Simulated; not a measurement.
# LaSi, a composed functional: a self-consistent calculation at fixed positions

Program: an electronic-structure code (development build), plane waves with its own PAW datasets. The system is an isolated atom, molecule or cluster in a periodic box.

## Input

Lengths are in Å, energies in eV and positions fractional. Keys for the starting density, mixing and convergence are left out.

```yaml
crystal:
  lattice:
    - [11.060604, 0.0, 0.0]
    - [0.0, 12.629424, 0.0]
    - [0.0, 0.0, 8.829186]
  atoms:
    - { symbol: La, position: [0.283327, 0.445805, 0.639938] }
    - { symbol: Si, position: [0.096078, 0.594468, 0.637652] }
kpoints:
  mp_grid: { grid: [1, 1, 1], shift: [0.0, 0.0, 0.0] }
magnetization:
  spin_polarized: false
scf:
  occupations: { method: fermi_dirac }
  lower_state_search: "off"
hamiltonian:
  pseudopotentials: { kind: paw }
  xc: { exchange: { pbe: 0.6, b88: 0.4 }, correlation: pbesol }
basis:
  ecutwfc: 420
```

## Result

- Free energy: -6904.3103 eV per cell, -3452.1551 eV per atom (its zero depends on the PAW datasets)
- Energy extrapolated to zero smearing: -6904.1424 eV per cell
- Valence electrons: 15
- k-points at the start of the run: 1
- Spin: not polarised

Electrons near each atom are the smooth valence density's integral over a sphere (radii in Å: La 1.40, Si 1.40). The spheres may overlap, only waves up to 11 Å⁻¹ are summed, and the values aren't ionic charges.

| Atom | Electrons |
|---|---|
| La 1 | 8.21 |
| Si 2 | 2.82 |

Long-wave Fourier components of the smooth valence density, as its integral over the cell times exp(-iG·r), in electrons:

| h k l | d, Å | Re | Im |
|---|---|---|---|
| 0 1 0 | 12.629 | -12.7 | -1.03 |
| 1 0 0 | 11.061 | 1.28 | -11.7 |
| 0 0 1 | 8.829 | -8.35 | 10.0 |
| 1 1 0 | 8.321 | -2.53 | 12.5 |
| 1 -1 0 | 8.321 | 0.87 | 7.68 |
| 0 1 1 | 7.236 | 7.91 | -7.89 |
| 0 1 -1 | 7.236 | 6.30 | 9.14 |
| 1 0 1 | 6.900 | 7.26 | 7.31 |
| 1 0 -1 | 6.900 | -8.56 | 5.87 |
| 0 2 0 | 6.315 | 7.59 | 2.21 |
| 1 1 1 | 6.055 | -7.02 | -8.70 |
| 1 1 -1 | 6.055 | 9.83 | -5.35 |
| 1 -1 1 | 6.055 | -5.91 | -3.59 |
| 1 -1 -1 | 6.055 | 4.69 | -5.20 |

This state isn't known to be the ground state.
